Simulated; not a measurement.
# PbTl, a composed functional: a self-consistent calculation at fixed positions

Program: an electronic-structure code (development build), plane waves with its own PAW datasets. The cell is a slab in vacuum. It was generated, and needn't be a real material.

## Input

Lengths are in Å, energies in eV and positions fractional. Keys for the starting density, mixing and convergence are left out.

```yaml
crystal:
  lattice:
    - [3.631322, 0.0, 0.0]
    - [0.017694, 3.79403, 0.0]
    - [0.0, 0.0, 18.9560882]
  atoms:
    - { symbol: Pb, position: [0.03549, 0.003336, 0.44840475] }
    - { symbol: Tl, position: [0.500688, 0.418977, 0.55159525] }
kpoints:
  mp_grid: { grid: [5, 5, 1], shift: [0.0, 0.5, 0.0] }
magnetization:
  spin_polarized: false
scf:
  occupations: { method: fermi_dirac }
  lower_state_search: "off"
hamiltonian:
  pseudopotentials: { kind: paw }
  xc: { exchange: { b88: 0.83, rpw86: 0.17 }, correlation: vwn5 }
efield:
  axis: 3
  dipole_correction: true
  amplitude: 0.008
basis:
  ecutwfc: 420
```

## Result

- Free energy: -23645.1242 eV per cell, -11822.5621 eV per atom (its zero depends on the PAW datasets)
- Energy extrapolated to zero smearing: -23645.0910 eV per cell
- Valence electrons: 27
- k-points at the start of the run: 13
- Spin: not polarised

Electrons near each atom are the smooth valence density's integral over a sphere (radii in Å: Pb 1.40, Tl 1.40). The spheres may overlap, only waves up to 11 Å⁻¹ are summed, and the values aren't ionic charges.

| Atom | Electrons |
|---|---|
| Pb 1 | 11.98 |
| Tl 2 | 11.28 |

Long-wave Fourier components of the smooth valence density, as its integral over the cell times exp(-iG·r), in electrons:

| h k l | d, Å | Re | Im |
|---|---|---|---|
| 0 0 1 | 18.956 | -25.1 | -0.32 |
| 0 0 2 | 9.478 | 19.9 | 0.55 |
| 0 0 3 | 6.319 | -12.9 | -0.67 |
| 0 0 4 | 4.739 | 5.50 | 0.69 |
| 0 1 0 | 3.794 | 1.69 | -4.33 |
| 0 0 5 | 3.791 | 0.91 | -0.64 |
| 0 1 1 | 3.720 | -0.34 | -1.17 |
| 0 1 -1 | 3.720 | -2.84 | 9.28 |
| 1 0 0 | 3.631 | 0.40 | -1.91 |
| 1 0 1 | 3.566 | -1.01 | -3.51 |
| 1 0 -1 | 3.566 | 0.24 | 7.09 |
| 0 1 2 | 3.522 | -0.97 | 6.21 |
| 0 1 -2 | 3.522 | 3.56 | -12.8 |
| 1 0 2 | 3.391 | 1.47 | 8.18 |

This state isn't known to be the ground state.
